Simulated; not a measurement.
# La2Fe2As2O2, r2SCAN: a self-consistent calculation at fixed positions

Program: an electronic-structure code (development build), plane waves with its own PAW datasets. The cell is disordered. It was generated, and needn't be a real material.

## Input

Lengths are in Å, energies in eV and positions fractional. Keys for the starting density, mixing and convergence are left out.

```yaml
crystal:
  lattice:
    - [5.267538, 0.507245, 0.099174]
    - [-0.626504, 4.948279, -0.672045]
    - [-1.311591, -0.024435, 5.837626]
  atoms:
    - { symbol: La, position: [0.379941, 0.788308, 0.940055] }
    - { symbol: La, position: [0.665669, 0.269475, 0.67633] }
    - { symbol: Fe, position: [0.857687, 0.755437, 0.477901] }
    - { symbol: Fe, position: [0.327103, 0.695425, 0.423579] }
    - { symbol: As, position: [0.038414, 0.181267, 0.091659] }
    - { symbol: As, position: [0.496727, 0.325262, 0.189142] }
    - { symbol: O, position: [0.138998, 0.128603, 0.579861] }
    - { symbol: O, position: [0.981608, 0.358308, 0.402026] }
kpoints:
  mp_grid: { grid: [4, 4, 3], shift: [0.0, 0.0, 0.5] }
magnetization:
  spin_polarized: false
scf:
  occupations: { method: fermi_dirac }
  lower_state_search: "off"
hamiltonian:
  pseudopotentials: { kind: paw }
  xc: r2scan
basis:
  ecutwfc: 500
```

## Result

- Free energy: -32361.3991 eV per cell, -4045.1749 eV per atom (its zero depends on the PAW datasets)
- Energy extrapolated to zero smearing: -32361.2513 eV per cell
- Valence electrons: 96
- k-points at the start of the run: 26
- Spin: not polarised

Electrons near each atom are the smooth valence density's integral over a sphere (radii in Å: La 1.40, Fe 1.40, As 1.40, O 0.95). The spheres may overlap, only waves up to 11 Å⁻¹ are summed, and the values aren't ionic charges.

| Atom | Electrons |
|---|---|
| La 1 | 8.27 |
| La 2 | 8.26 |
| Fe 3 | 15.33 |
| Fe 4 | 15.40 |
| As 5 | 14.13 |
| As 6 | 14.30 |
| O 7 | 5.47 |
| O 8 | 5.54 |

Long-wave Fourier components of the smooth valence density, as its integral over the cell times exp(-iG·r), in electrons:

| h k l | d, Å | Re | Im |
|---|---|---|---|
| 0 0 1 | 5.822 | -16.7 | -18.6 |
| 1 0 0 | 5.178 | 1.41 | -7.01 |
| 0 1 0 | 4.996 | -3.47 | -3.95 |
| 1 0 -1 | 4.336 | -0.33 | -6.73 |
| 0 1 -1 | 4.029 | 12.1 | -30.1 |
| 1 -1 0 | 3.699 | 6.67 | 3.32 |
| 0 1 1 | 3.592 | 1.04 | -14.8 |
| 1 0 1 | 3.527 | -12.4 | -3.32 |
| 1 1 0 | 3.500 | 13.8 | -5.78 |
| 1 1 -1 | 3.342 | 1.26 | -4.98 |
| 1 -1 -1 | 3.211 | -0.62 | 9.85 |
| 1 -1 1 | 3.040 | 3.97 | -2.23 |
| 0 0 2 | 2.911 | 18.5 | -3.91 |
| 1 0 -2 | 2.794 | 12.2 | -0.42 |

This state isn't known to be the ground state.
